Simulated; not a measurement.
# Pb2Pd2O4, revPBE0: a self-consistent calculation at fixed positions

Program: an electronic-structure code (development build), plane waves with its own PAW datasets. The cell is strained, with displaced atoms. It was generated, and needn't be a real material.

## Input

Lengths are in Å, energies in eV and positions fractional. Keys for the starting density, mixing and convergence are left out.

```yaml
crystal:
  lattice:
    - [-0.009747, -0.027322, 4.753966]
    - [4.664534, -2.826527, 2.383104]
    - [4.642675, 2.771797, -2.402892]
  atoms:
    - { symbol: Pb, position: [0.977856, 0.726072, 0.261146] }
    - { symbol: Pb, position: [0.883714, 0.28553, 0.686762] }
    - { symbol: Pd, position: [0.500333, 0.959325, 0.48929] }
    - { symbol: Pd, position: [0.512599, 0.508787, 0.002787] }
    - { symbol: O, position: [0.097277, 0.321933, 0.37473] }
    - { symbol: O, position: [0.524253, 0.121713, 0.136774] }
    - { symbol: O, position: [0.05485, 0.63841, 0.706459] }
    - { symbol: O, position: [0.46296, 0.912427, 0.838776] }
kpoints:
  mp_grid: { grid: [3, 2, 3], shift: [0, 0, 0] }
magnetization:
  spin_polarized: false
scf:
  occupations: { method: fermi_dirac }
hamiltonian:
  pseudopotentials: { kind: paw }
  xc: revpbe0
basis:
  ecutwfc: 420
```

## Result

The hybrid ran on the mesh above. Its free energy and density were then corrected to a 5×4×4 mesh, by adding the change that a revPBE run showed between the two meshes.

- Free energy: -40053.8286 eV per cell, -5006.7286 eV per atom (its zero depends on the PAW datasets)
- Valence electrons: 88
- k-points at the start of the run: 10
- Spin: not polarised

Electrons near each atom are the smooth valence density's integral over a sphere (radii in Å: Pb 1.40, Pd 1.40, O 0.95). The spheres may overlap, only waves up to 11 Å⁻¹ are summed, and the values aren't ionic charges.

| Atom | Electrons |
|---|---|
| Pb 1 | 12.16 |
| Pb 2 | 11.82 |
| Pd 3 | 17.46 |
| Pd 4 | 17.46 |
| O 5 | 5.73 |
| O 6 | 5.62 |
| O 7 | 5.76 |
| O 8 | 5.62 |

Long-wave Fourier components of the smooth valence density, as the integral over the cell of the density times exp(-iG·r), in electrons:

| h k l | d, Å | Re | Im |
|---|---|---|---|
| 0 1 0 | 4.804 | -1.69 | 3.11 |
| 0 0 1 | 4.755 | -3.63 | -0.24 |
| 0 1 1 | 4.653 | -13.2 | -0.41 |
| 1 0 -1 | 4.241 | -10.3 | 1.48 |
| 1 1 0 | 4.226 | -10.9 | -1.67 |
| 1 1 -1 | 3.637 | 8.71 | -2.66 |
| 1 0 0 | 3.596 | -12.0 | 3.09 |
| 1 2 0 | 2.871 | -37.0 | -7.55 |
| 1 -1 -1 | 2.860 | 28.7 | 1.96 |
| 1 0 -2 | 2.860 | -40.4 | 0.27 |
| 1 1 1 | 2.830 | 32.0 | 10.3 |
| 0 1 -1 | 2.785 | -18.1 | 2.51 |
| 0 2 1 | 2.724 | 2.87 | -6.73 |
| 0 1 2 | 2.697 | -3.38 | 0.50 |

This state isn't known to be the ground state.
